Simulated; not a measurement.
# Lu6Sb2Fe, a composed functional: a self-consistent calculation at fixed positions

Program: an electronic-structure code (development build), plane waves with its own PAW datasets. The cell is strained, with displaced atoms. It was generated, and needn't be a real material.

## Input

Lengths are in Å, energies in eV and positions fractional. Keys for the starting density, mixing and convergence are left out.

```yaml
crystal:
  lattice:
    - [7.884952, 0.065806, -0.0275]
    - [-3.885486, 7.06717, 0.055993]
    - [-0.014165, 0.025126, 4.080681]
  atoms:
    - { symbol: Lu, position: [0.55212, 0.948242, 0.556853] }
    - { symbol: Lu, position: [0.393706, 0.360707, 0.490407] }
    - { symbol: Lu, position: [0.988782, 0.567581, 0.470792] }
    - { symbol: Sb, position: [0.339186, 0.705834, 0.986718] }
    - { symbol: Sb, position: [0.680006, 0.359532, 0.958393] }
    - { symbol: Lu, position: [0.254958, 0.008507, 0.046007] }
    - { symbol: Lu, position: [0.755568, 0.753684, 0.992739] }
    - { symbol: Lu, position: [0.02107, 0.28425, 0.99065] }
    - { symbol: Fe, position: [0.035312, 0.986051, 0.475307] }
kpoints:
  mp_grid: { grid: [3, 3, 5], shift: [0.5, 0.0, 0.0] }
magnetization:
  spin_polarized: false
scf:
  occupations: { method: fermi_dirac, width: 0.1167 }
  lower_state_search: "off"
hamiltonian:
  pseudopotentials: { kind: paw }
  xc: { exchange: r2scan, correlation: pbe }
basis:
  ecutwfc: 500
```

## Result

- Free energy: -105933.2456 eV per cell, -11770.3606 eV per atom (its zero depends on the PAW datasets)
- Energy extrapolated to zero smearing: -105933.0703 eV per cell
- Valence electrons: 196
- k-points at the start of the run: 23
- Spin: not polarised

Electrons near each atom are the smooth valence density's integral over a sphere (radii in Å: Lu 1.40, Sb 1.40, Fe 1.40). The spheres may overlap, only waves up to 11 Å⁻¹ are summed, and the values aren't ionic charges.

| Atom | Electrons |
|---|---|
| Lu 1 | 22.94 |
| Lu 2 | 22.82 |
| Lu 3 | 22.86 |
| Sb 4 | 13.49 |
| Sb 5 | 13.39 |
| Lu 6 | 23.10 |
| Lu 7 | 22.83 |
| Lu 8 | 22.82 |
| Fe 9 | 15.57 |

Long-wave Fourier components of the smooth valence density, as its integral over the cell times exp(-iG·r), in electrons:

| h k l | d, Å | Re | Im |
|---|---|---|---|
| 0 1 0 | 7.099 | 7.54 | 2.34 |
| 1 0 0 | 6.941 | 7.88 | -10.8 |
| 1 -1 0 | 6.845 | 5.27 | -8.80 |
| 1 1 0 | 4.087 | -31.9 | -18.3 |
| 0 0 1 | 4.080 | 9.18 | 0.23 |
| 1 -2 0 | 4.029 | 7.18 | 6.66 |
| 2 -1 0 | 3.942 | -8.18 | -0.96 |
| 0 1 1 | 3.556 | 4.97 | 2.30 |
| 0 2 0 | 3.550 | 8.45 | 29.3 |
| 1 -1 -1 | 3.524 | 17.7 | 11.0 |
| 0 1 -1 | 3.519 | 5.49 | 1.04 |
| 1 0 -1 | 3.518 | 20.5 | 16.9 |
| 1 0 1 | 3.517 | -0.81 | -5.07 |
| 1 -1 1 | 3.486 | -4.41 | -1.41 |

This state isn't known to be the ground state.
